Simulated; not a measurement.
# Pb2Cl6Co2, PBE: a self-consistent calculation at fixed positions

Program: an electronic-structure code (development build), plane waves with its own PAW datasets. The cell is a known structure type with other elements put in, then strained and with its atoms displaced. It was generated, and needn't be a real material.

## Input

Lengths are in Å, energies in eV and positions fractional. Keys for the starting density, mixing and convergence are left out.

```yaml
crystal:
  lattice:
    - [6.904893, -0.017816, -0.022157]
    - [-3.467876, 6.040154, 0.028076]
    - [-0.018815, 0.016666, 5.850551]
  atoms:
    - { symbol: Pb, position: [0.332012, 0.662018, 0.754479] }
    - { symbol: Pb, position: [0.665278, 0.328008, 0.250259] }
    - { symbol: Cl, position: [0.165444, 0.853853, 0.245383] }
    - { symbol: Cl, position: [0.318664, 0.155009, 0.739796] }
    - { symbol: Cl, position: [0.158717, 0.319767, 0.249177] }
    - { symbol: Cl, position: [0.835997, 0.152019, 0.74944] }
    - { symbol: Cl, position: [0.68187, 0.838502, 0.252634] }
    - { symbol: Cl, position: [0.845729, 0.694645, 0.752655] }
    - { symbol: Co, position: [0.99871, 0.997237, 0.99759] }
    - { symbol: Co, position: [0.005785, 0.002192, 0.499373] }
kpoints:
  mp_grid: { grid: [3, 3, 3], shift: [0.5, 0.0, 0.0] }
magnetization:
  spin_polarized: false
scf:
  occupations: { method: fermi_dirac }
  lower_state_search: "off"
hamiltonian:
  pseudopotentials: { kind: paw }
  xc: pbe
basis:
  ecutwfc: 420
```

## Result

- Free energy: -40546.0793 eV per cell, -4054.6079 eV per atom (its zero depends on the PAW datasets)
- Energy extrapolated to zero smearing: -40545.8765 eV per cell
- Valence electrons: 104
- k-points at the start of the run: 14
- Spin: not polarised

Electrons near each atom are the smooth valence density's integral over a sphere (radii in Å: Pb 1.40, Cl 1.28, Co 1.39). The spheres may overlap, only waves up to 11 Å⁻¹ are summed, and the values aren't ionic charges.

| Atom | Electrons |
|---|---|
| Pb 1 | 11.69 |
| Pb 2 | 11.69 |
| Cl 3 | 6.22 |
| Cl 4 | 6.21 |
| Cl 5 | 6.20 |
| Cl 6 | 6.21 |
| Cl 7 | 6.20 |
| Cl 8 | 6.23 |
| Co 9 | 16.56 |
| Co 10 | 16.58 |

Long-wave Fourier components of the smooth valence density, as its integral over the cell times exp(-iG·r), in electrons:

| h k l | d, Å | Re | Im |
|---|---|---|---|
| 0 1 0 | 6.031 | 28.6 | -0.10 |
| 1 -1 0 | 6.006 | 27.9 | -0.22 |
| 1 0 0 | 5.979 | 27.3 | -0.64 |
| 0 0 1 | 5.850 | 0.10 | 0.16 |
| 0 1 1 | 4.211 | -9.87 | 1.14 |
| 1 -1 -1 | 4.208 | 8.85 | -0.03 |
| 0 1 -1 | 4.188 | 9.19 | 1.00 |
| 1 0 -1 | 4.187 | -8.69 | 0.06 |
| 1 0 1 | 4.176 | 9.03 | 0.96 |
| 1 -1 1 | 4.173 | -9.44 | 0.93 |
| 1 -2 0 | 3.482 | 35.7 | -2.66 |
| 1 1 0 | 3.467 | 35.4 | 0.48 |
| 2 -1 0 | 3.452 | 35.3 | -0.79 |
| 0 2 0 | 3.016 | 7.78 | 0.05 |

This state isn't known to be the ground state.
